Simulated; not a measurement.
# Mg2Zn2Ag4Sn2As2, a composed functional: a self-consistent calculation at fixed positions

Program: an electronic-structure code (development build), plane waves with its own PAW datasets. The cell is a stack of two films. It was generated, and needn't be a real material.

## Input

Lengths are in Å, energies in eV and positions fractional. Keys for the starting density, mixing and convergence are left out.

```yaml
crystal:
  lattice:
    - [4.283252, -0.010313, 0.009148]
    - [2.132694, 3.74696, 0.018001]
    - [0.031801, 0.053896, 14.98187]
  atoms:
    - { symbol: Mg, position: [0.228811, 0.623702, 0.099852] }
    - { symbol: Mg, position: [0.578513, 0.964271, 0.392924] }
    - { symbol: Zn, position: [0.939956, 0.288227, 0.256329] }
    - { symbol: Zn, position: [0.222853, 0.660868, 0.521007] }
    - { symbol: Ag, position: [0.569302, 0.021759, 0.175674] }
    - { symbol: Ag, position: [0.888132, 0.315121, 0.4577] }
    - { symbol: Ag, position: [0.908241, 0.334243, 0.029515] }
    - { symbol: Ag, position: [0.246582, 0.661822, 0.316669] }
    - { symbol: Sn, position: [0.810469, 0.796364, 0.623352] }
    - { symbol: Sn, position: [0.157244, 0.130689, 0.820922] }
    - { symbol: As, position: [0.493398, 0.462867, 0.728204] }
    - { symbol: As, position: [0.848307, 0.827272, 0.919376] }
kpoints:
  mp_grid: { grid: [5, 5, 2], shift: [0.0, 0.0, 0.5] }
magnetization:
  spin_polarized: false
scf:
  occupations: { method: fermi_dirac }
  lower_state_search: "off"
hamiltonian:
  pseudopotentials: { kind: paw }
  xc: { exchange: { pbe: 0.42, rpbe: 0.58 }, correlation: pbe }
basis:
  ecutwfc: 420
```

## Result

- Free energy: -62651.4277 eV per cell, -5220.9523 eV per atom (its zero depends on the PAW datasets)
- Energy extrapolated to zero smearing: -62651.3558 eV per cell
- Valence electrons: 178
- k-points at the start of the run: 25
- Spin: not polarised

Electrons near each atom are the smooth valence density's integral over a sphere (radii in Å: Mg 1.40, Zn 1.40, Ag 1.40, Sn 1.40, As 1.40). The spheres may overlap, only waves up to 11 Å⁻¹ are summed, and the values aren't ionic charges.

| Atom | Electrons |
|---|---|
| Mg 1 | 9.07 |
| Mg 2 | 9.13 |
| Zn 3 | 11.27 |
| Zn 4 | 11.56 |
| Ag 5 | 18.12 |
| Ag 6 | 18.21 |
| Ag 7 | 18.10 |
| Ag 8 | 18.18 |
| Sn 9 | 12.33 |
| Sn 10 | 12.17 |
| As 11 | 13.96 |
| As 12 | 13.97 |

Long-wave Fourier components of the smooth valence density, as its integral over the cell times exp(-iG·r), in electrons:

| h k l | d, Å | Re | Im |
|---|---|---|---|
| 0 0 1 | 14.982 | -3.73 | -20.6 |
| 0 0 2 | 7.491 | 0.30 | 4.93 |
| 0 0 3 | 4.994 | -2.83 | -7.27 |
| 0 1 0 | 3.752 | -7.97 | 0.19 |
| 0 0 4 | 3.745 | 9.09 | 1.27 |
| 1 0 0 | 3.728 | 18.8 | 8.78 |
| 1 1 0 | 3.712 | 6.28 | 2.63 |
| 0 1 1 | 3.646 | 4.84 | -13.5 |
| 0 1 -1 | 3.634 | 14.0 | -6.59 |
| 1 0 1 | 3.617 | 2.03 | 6.15 |
| 1 0 -1 | 3.617 | 10.8 | 5.10 |
| 1 1 1 | 3.609 | -13.7 | -1.37 |
| 1 1 -1 | 3.597 | -11.4 | -3.81 |
| 0 1 2 | 3.364 | -5.06 | 7.31 |

This state isn't known to be the ground state.
